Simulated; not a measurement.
# PdI2Cs2P4, PBE: a self-consistent calculation at fixed positions

Program: an electronic-structure code (development build), plane waves with its own PAW datasets. The cell is a known structure type with other elements put in, at an estimated volume. It was generated, and needn't be a real material.

## Input

Lengths are in Å, energies in eV and positions fractional. Keys for the starting density, mixing and convergence are left out.

```yaml
crystal:
  lattice:
    - [-3.94804, 3.94804, 4.225067]
    - [3.94804, -3.94804, 4.225067]
    - [3.94804, 3.94804, -4.225067]
  atoms:
    - { symbol: Pd, position: [0.0, 0.0, 0.0] }
    - { symbol: I, position: [0.34815, 0.34815, 0.0] }
    - { symbol: I, position: [0.65185, 0.65185, 0.0] }
    - { symbol: Cs, position: [0.75, 0.25, 0.5] }
    - { symbol: Cs, position: [0.25, 0.75, 0.5] }
    - { symbol: P, position: [0.20356, 0.20356, 0.40712] }
    - { symbol: P, position: [0.20356, 0.79644, 0.0] }
    - { symbol: P, position: [0.79644, 0.79644, 0.59288] }
    - { symbol: P, position: [0.79644, 0.20356, 0.0] }
kpoints:
  mp_grid: { grid: [3, 3, 3], shift: [0.0, 0.0, 0.0] }
magnetization:
  spin_polarized: false
scf:
  occupations: { method: fermi_dirac, width: 0.0699 }
  lower_state_search: "off"
hamiltonian:
  pseudopotentials: { kind: paw }
  xc: pbe
basis:
  ecutwfc: 420
```

## Result

- Free energy: -36358.4707 eV per cell, -4039.8301 eV per atom (its zero depends on the PAW datasets)
- Energy extrapolated to zero smearing: -36358.3610 eV per cell
- Valence electrons: 90
- k-points at the start of the run: 6
- Spin: not polarised

Electrons near each atom are the smooth valence density's integral over a sphere (radii in Å: Pd 1.40, I 1.40, Cs 1.40, P 1.39). The spheres may overlap, only waves up to 11 Å⁻¹ are summed, and the values aren't ionic charges.

| Atom | Electrons |
|---|---|
| Pd 1 | 17.81 |
| I 2 | 15.11 |
| I 3 | 15.11 |
| Cs 4 | 6.70 |
| Cs 5 | 6.70 |
| P 6 | 4.20 |
| P 7 | 4.20 |
| P 8 | 4.20 |
| P 9 | 4.20 |

Long-wave Fourier components of the smooth valence density, as its integral over the cell times exp(-iG·r), in electrons:

| h k l | d, Å | Re | Im |
|---|---|---|---|
| 0 1 0 | 5.769 | 3.48 | 0.00 |
| 0 1 -1 | 5.769 | 3.48 | 0.00 |
| 1 0 0 | 5.769 | 3.48 | 0.00 |
| 1 0 -1 | 5.769 | 3.48 | 0.00 |
| 0 0 1 | 5.583 | 32.8 | 0.00 |
| 1 -1 0 | 5.583 | 32.8 | 0.00 |
| 1 1 -1 | 4.225 | 7.59 | 0.00 |
| 1 -1 1 | 3.948 | 38.2 | 0.00 |
| 1 -1 -1 | 3.948 | 38.2 | 0.00 |
| 0 2 -1 | 3.369 | 13.3 | 0.00 |
| 1 1 0 | 3.369 | 13.3 | 0.00 |
| 1 1 -2 | 3.369 | 13.3 | 0.00 |
| 2 0 -1 | 3.369 | 13.3 | 0.00 |
| 0 1 1 | 3.258 | -2.11 | 0.00 |

This state isn't known to be the ground state.
